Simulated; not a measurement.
# K2H2Bi4, r2SCAN: a self-consistent calculation at fixed positions

Program: an electronic-structure code (development build), plane waves with its own PAW datasets. The cell is a known structure type with other elements put in, at an estimated volume. It was generated, and needn't be a real material.

## Input

Lengths are in Å, energies in eV and positions fractional. Keys for the starting density, mixing and convergence are left out.

```yaml
crystal:
  lattice:
    - [-3.339337, 3.339337, 4.010738]
    - [3.339337, -3.339337, 4.010738]
    - [3.339337, 3.339337, -4.010738]
  atoms:
    - { symbol: K, position: [0.25, 0.25, 0.0] }
    - { symbol: K, position: [0.75, 0.75, 0.0] }
    - { symbol: H, position: [0.5, 0.0, 0.5] }
    - { symbol: H, position: [0.0, 0.5, 0.5] }
    - { symbol: Bi, position: [0.6408, 0.1408, 0.7816] }
    - { symbol: Bi, position: [0.1408, 0.3592, 0.5] }
    - { symbol: Bi, position: [0.3592, 0.8592, 0.2184] }
    - { symbol: Bi, position: [0.8592, 0.6408, 0.5] }
kpoints:
  mp_grid: { grid: [4, 4, 4], shift: [0.0, 0.0, 0.0] }
magnetization:
  spin_polarized: false
scf:
  occupations: { method: fermi_dirac }
  lower_state_search: "off"
hamiltonian:
  pseudopotentials: { kind: paw }
  xc: r2scan
basis:
  ecutwfc: 500
```

## Result

- Free energy: -52742.7050 eV per cell, -6592.8381 eV per atom (its zero depends on the PAW datasets)
- Energy extrapolated to zero smearing: -52742.6168 eV per cell
- Valence electrons: 80
- k-points at the start of the run: 13
- Spin: not polarised

Electrons near each atom are the smooth valence density's integral over a sphere (radii in Å: K 1.40, H 0.66, Bi 1.40). The spheres may overlap, only waves up to 11 Å⁻¹ are summed, and the values aren't ionic charges.

| Atom | Electrons |
|---|---|
| K 1 | 7.99 |
| K 2 | 7.99 |
| H 3 | 1.41 |
| H 4 | 1.41 |
| Bi 5 | 13.45 |
| Bi 6 | 13.45 |
| Bi 7 | 13.45 |
| Bi 8 | 13.45 |

Long-wave Fourier components of the smooth valence density, as its integral over the cell times exp(-iG·r), in electrons:

| h k l | d, Å | Re | Im |
|---|---|---|---|
| 0 0 1 | 4.723 | -6.03 | 0.00 |
| 1 -1 0 | 4.723 | -6.03 | 0.00 |
| 1 1 -1 | 4.011 | 29.8 | 0.00 |
| 1 -1 1 | 3.339 | 5.40 | 0.00 |
| 1 -1 -1 | 3.339 | 5.40 | 0.00 |
| 0 2 -1 | 3.057 | -24.4 | 0.00 |
| 1 1 0 | 3.057 | -24.4 | 0.00 |
| 1 1 -2 | 3.057 | -24.4 | 0.00 |
| 2 0 -1 | 3.057 | -24.4 | 0.00 |
| 0 1 1 | 2.799 | 22.2 | 0.00 |
| 0 1 -2 | 2.799 | -22.2 | 0.00 |
| 1 0 1 | 2.799 | -22.2 | 0.00 |
| 1 0 -2 | 2.799 | 22.2 | 0.00 |
| 1 -2 0 | 2.799 | -22.2 | 0.00 |

This state isn't known to be the ground state.
